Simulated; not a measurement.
# Ta2I2O6, PBE: a self-consistent calculation at fixed positions

Program: an electronic-structure code (development build), plane waves with its own PAW datasets. The cell is a known structure type with other elements put in, then strained and with its atoms displaced. It was generated, and needn't be a real material.

## Input

Lengths are in Å, energies in eV and positions fractional. Keys for the starting density, mixing and convergence are left out.

```yaml
crystal:
  lattice:
    - [6.262172, 0.062129, -0.000382]
    - [0.062129, 6.25104, 0.016509]
    - [-0.000271, 0.0117, 4.474221]
  atoms:
    - { symbol: Ta, position: [0.006705, 0.003911, 0.004898] }
    - { symbol: Ta, position: [0.497029, 0.519405, 0.990629] }
    - { symbol: I, position: [0.010604, 0.502821, 0.473796] }
    - { symbol: I, position: [0.491124, 0.013287, 0.497112] }
    - { symbol: O, position: [0.008328, 0.985755, 0.475693] }
    - { symbol: O, position: [0.493717, 0.485088, 0.490441] }
    - { symbol: O, position: [0.257413, 0.772812, 0.984125] }
    - { symbol: O, position: [0.224417, 0.279517, 0.022477] }
    - { symbol: O, position: [0.73509, 0.22215, 0.997603] }
    - { symbol: O, position: [0.76962, 0.733331, 0.005467] }
kpoints:
  mp_grid: { grid: [3, 3, 4], shift: [0.5, 0.0, 0.5] }
magnetization:
  spin_polarized: false
scf:
  occupations: { method: fermi_dirac, width: 0.0207 }
  lower_state_search: "off"
hamiltonian:
  pseudopotentials: { kind: paw }
  xc: pbe
basis:
  ecutwfc: 420
```

## Result

- Free energy: -38289.9572 eV per cell, -3828.9957 eV per atom (its zero depends on the PAW datasets)
- Energy extrapolated to zero smearing: -38289.9410 eV per cell
- Valence electrons: 96
- k-points at the start of the run: 18
- Spin: not polarised

Electrons near each atom are the smooth valence density's integral over a sphere (radii in Å: Ta 1.40, I 1.40, O 0.95). The spheres may overlap, only waves up to 11 Å⁻¹ are summed, and the values aren't ionic charges.

| Atom | Electrons |
|---|---|
| Ta 1 | 10.73 |
| Ta 2 | 10.57 |
| I 3 | 14.81 |
| I 4 | 14.82 |
| O 5 | 5.50 |
| O 6 | 5.48 |
| O 7 | 5.56 |
| O 8 | 5.48 |
| O 9 | 5.48 |
| O 10 | 5.49 |

Long-wave Fourier components of the smooth valence density, as its integral over the cell times exp(-iG·r), in electrons:

| h k l | d, Å | Re | Im |
|---|---|---|---|
| 1 0 0 | 6.261 | 0.80 | -2.92 |
| 0 1 0 | 6.250 | 0.23 | 0.11 |
| 0 0 1 | 4.474 | 2.33 | -3.60 |
| 1 1 0 | 4.468 | 1.88 | 1.46 |
| 1 -1 0 | 4.380 | 1.69 | -0.58 |
| 0 1 1 | 3.647 | -0.73 | 2.37 |
| 1 0 -1 | 3.641 | 1.20 | 4.50 |
| 1 0 1 | 3.640 | 0.65 | -1.54 |
| 0 1 -1 | 3.629 | 1.06 | 0.90 |
| 1 1 1 | 3.167 | 25.0 | -0.16 |
| 1 1 -1 | 3.156 | 24.3 | -4.88 |
| 1 -1 -1 | 3.136 | 24.1 | 3.28 |
| 2 0 0 | 3.131 | 25.0 | -1.39 |
| 0 2 0 | 3.125 | 25.1 | -1.96 |

This state isn't known to be the ground state.
